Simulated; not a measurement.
# AuTb2Si4Al6, PBE: a self-consistent calculation at fixed positions

Program: an electronic-structure code (development build), plane waves with its own PAW datasets. The cell matches entry 4312598 of the Crystallography Open Database, at 1.020 times its volume per atom.

## Input

Lengths are in Å, energies in eV and positions fractional. Keys for the starting density, mixing and convergence are left out.

```yaml
crystal:
  lattice:
    - [2.106034, 3.647758, 0.0]
    - [-2.106034, 3.647758, 0.0]
    - [0.0, -2.431839, 16.932038]
  atoms:
    - { symbol: Au, position: [0.0, 0.0, 0.0] }
    - { symbol: Tb, position: [0.43416, 0.43426, 0.30258] }
    - { symbol: Tb, position: [0.56584, 0.56574, 0.69742] }
    - { symbol: Si, position: [0.13521, 0.13521, 0.40563] }
    - { symbol: Si, position: [0.86479, 0.86479, 0.59437] }
    - { symbol: Al, position: [0.68281, 0.68271, 0.04833] }
    - { symbol: Al, position: [0.31719, 0.31729, 0.95167] }
    - { symbol: Al, position: [0.81467, 0.81457, 0.44391] }
    - { symbol: Al, position: [0.18533, 0.18543, 0.55609] }
    - { symbol: Si, position: [0.73393, 0.73383, 0.20169] }
    - { symbol: Si, position: [0.26607, 0.26617, 0.79831] }
    - { symbol: Al, position: [0.05152, 0.05152, 0.15456] }
    - { symbol: Al, position: [0.94848, 0.94848, 0.84544] }
kpoints:
  mp_grid: { grid: [5, 5, 1], shift: [0.5, 0.5, 0.5] }
magnetization:
  spin_polarized: false
scf:
  occupations: { method: fermi_dirac }
  lower_state_search: "off"
hamiltonian:
  pseudopotentials: { kind: paw }
  xc: pbe
basis:
  ecutwfc: 420
```

## Result

- Free energy: -38800.2884 eV per cell, -2984.6376 eV per atom (its zero depends on the PAW datasets)
- Energy extrapolated to zero smearing: -38799.4167 eV per cell
- Valence electrons: 91
- k-points at the start of the run: 13
- Spin: not polarised

Electrons near each atom are the smooth valence density's integral over a sphere (radii in Å: Au 1.40, Tb 1.40, Si 1.40, Al 1.40). The spheres may overlap, only waves up to 11 Å⁻¹ are summed, and the values aren't ionic charges.

| Atom | Electrons |
|---|---|
| Au 1 | 18.26 |
| Tb 2 | 16.89 |
| Tb 3 | 16.89 |
| Si 4 | 3.49 |
| Si 5 | 3.49 |
| Al 6 | 2.25 |
| Al 7 | 2.25 |
| Al 8 | 2.15 |
| Al 9 | 2.15 |
| Si 10 | 3.44 |
| Si 11 | 3.44 |
| Al 12 | 2.11 |
| Al 13 | 2.11 |

Long-wave Fourier components of the smooth valence density, as its integral over the cell times exp(-iG·r), in electrons:

| h k l | d, Å | Re | Im |
|---|---|---|---|
| 0 0 1 | 16.932 | 5.82 | 0.00 |
| 0 0 2 | 8.466 | -7.08 | 0.00 |
| 0 0 3 | 5.644 | 36.8 | 0.00 |
| 0 0 4 | 4.233 | 19.7 | 0.00 |
| 1 0 0 | 3.638 | -7.04 | 0.00 |
| 1 1 -1 | 3.638 | -7.00 | 0.00 |
| 0 1 0 | 3.638 | -7.05 | 0.00 |
| 1 0 -1 | 3.611 | 26.4 | 0.00 |
| 1 1 0 | 3.611 | 26.5 | 0.00 |
| 0 1 -1 | 3.611 | 26.4 | 0.00 |
| 1 0 1 | 3.506 | 11.0 | 0.00 |
| 1 1 -2 | 3.506 | 11.0 | 0.00 |
| 0 1 1 | 3.506 | 11.1 | 0.00 |
| 1 0 -2 | 3.433 | 22.2 | 0.00 |

This state isn't known to be the ground state.
